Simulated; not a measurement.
# IrS4Cu2Ge, r2SCAN: a self-consistent calculation at fixed positions

Program: an electronic-structure code (development build), plane waves with its own PAW datasets. The cell is a known structure type with other elements put in, then strained and with its atoms displaced. It was generated, and needn't be a real material.

## Input

Lengths are in Å, energies in eV and positions fractional. Keys for the starting density, mixing and convergence are left out.

```yaml
crystal:
  lattice:
    - [0.013518, 5.450786, -0.005983]
    - [5.4984, 0.013518, -0.029823]
    - [2.785443, 2.738066, -5.496195]
  atoms:
    - { symbol: Ir, position: [0.003461, 0.004162, 0.006863] }
    - { symbol: S, position: [0.397797, 0.391947, 0.735228] }
    - { symbol: S, position: [0.593092, 0.124529, 0.268375] }
    - { symbol: S, position: [0.878261, 0.863889, 0.740223] }
    - { symbol: S, position: [0.110595, 0.612115, 0.271069] }
    - { symbol: Cu, position: [0.748835, 0.248953, 0.499891] }
    - { symbol: Cu, position: [0.256135, 0.751538, 0.497538] }
    - { symbol: Ge, position: [0.503534, 0.495586, 0.001254] }
kpoints:
  mp_grid: { grid: [4, 4, 4], shift: [0.5, 0.5, 0.0] }
magnetization:
  spin_polarized: false
scf:
  occupations: { method: gaussian, width: 0.0276 }
  lower_state_search: "off"
hamiltonian:
  pseudopotentials: { kind: paw }
  xc: r2scan
basis:
  ecutwfc: 500
```

## Result

- Free energy: -33137.8226 eV per cell, -4142.2278 eV per atom (its zero depends on the PAW datasets)
- Energy extrapolated to zero smearing: -33137.8206 eV per cell
- Valence electrons: 93
- k-points at the start of the run: 32
- Spin: not polarised

Electrons near each atom are the smooth valence density's integral over a sphere (radii in Å: Ir 1.40, S 1.32, Cu 1.40, Ge 1.40). The spheres may overlap, only waves up to 11 Å⁻¹ are summed, and the values aren't ionic charges.

| Atom | Electrons |
|---|---|
| Ir 1 | 15.75 |
| S 2 | 5.39 |
| S 3 | 5.42 |
| S 4 | 5.35 |
| S 5 | 5.38 |
| Cu 6 | 18.65 |
| Cu 7 | 18.73 |
| Ge 8 | 12.96 |

Long-wave Fourier components of the smooth valence density, as its integral over the cell times exp(-iG·r), in electrons:

| h k l | d, Å | Re | Im |
|---|---|---|---|
| 0 0 1 | 5.478 | -10.1 | -0.95 |
| 0 1 1 | 4.936 | 1.32 | -1.44 |
| 0 1 0 | 4.893 | 1.49 | -0.36 |
| 1 0 1 | 4.884 | 1.78 | -0.46 |
| 1 0 0 | 4.876 | 0.54 | -0.01 |
| 1 1 1 | 3.880 | -9.13 | -0.21 |
| 1 -1 0 | 3.861 | -9.07 | -1.27 |
| 1 1 2 | 3.180 | 50.0 | -12.8 |
| 1 -1 -1 | 3.165 | 50.5 | -11.6 |
| 1 1 0 | 3.153 | 49.4 | 10.1 |
| 1 -1 1 | 3.147 | 49.9 | 9.98 |
| 0 1 2 | 3.057 | 0.53 | -1.37 |
| 1 0 2 | 3.037 | 0.61 | -0.61 |
| 1 0 -1 | 3.031 | 1.86 | 0.43 |

This state isn't known to be the ground state.
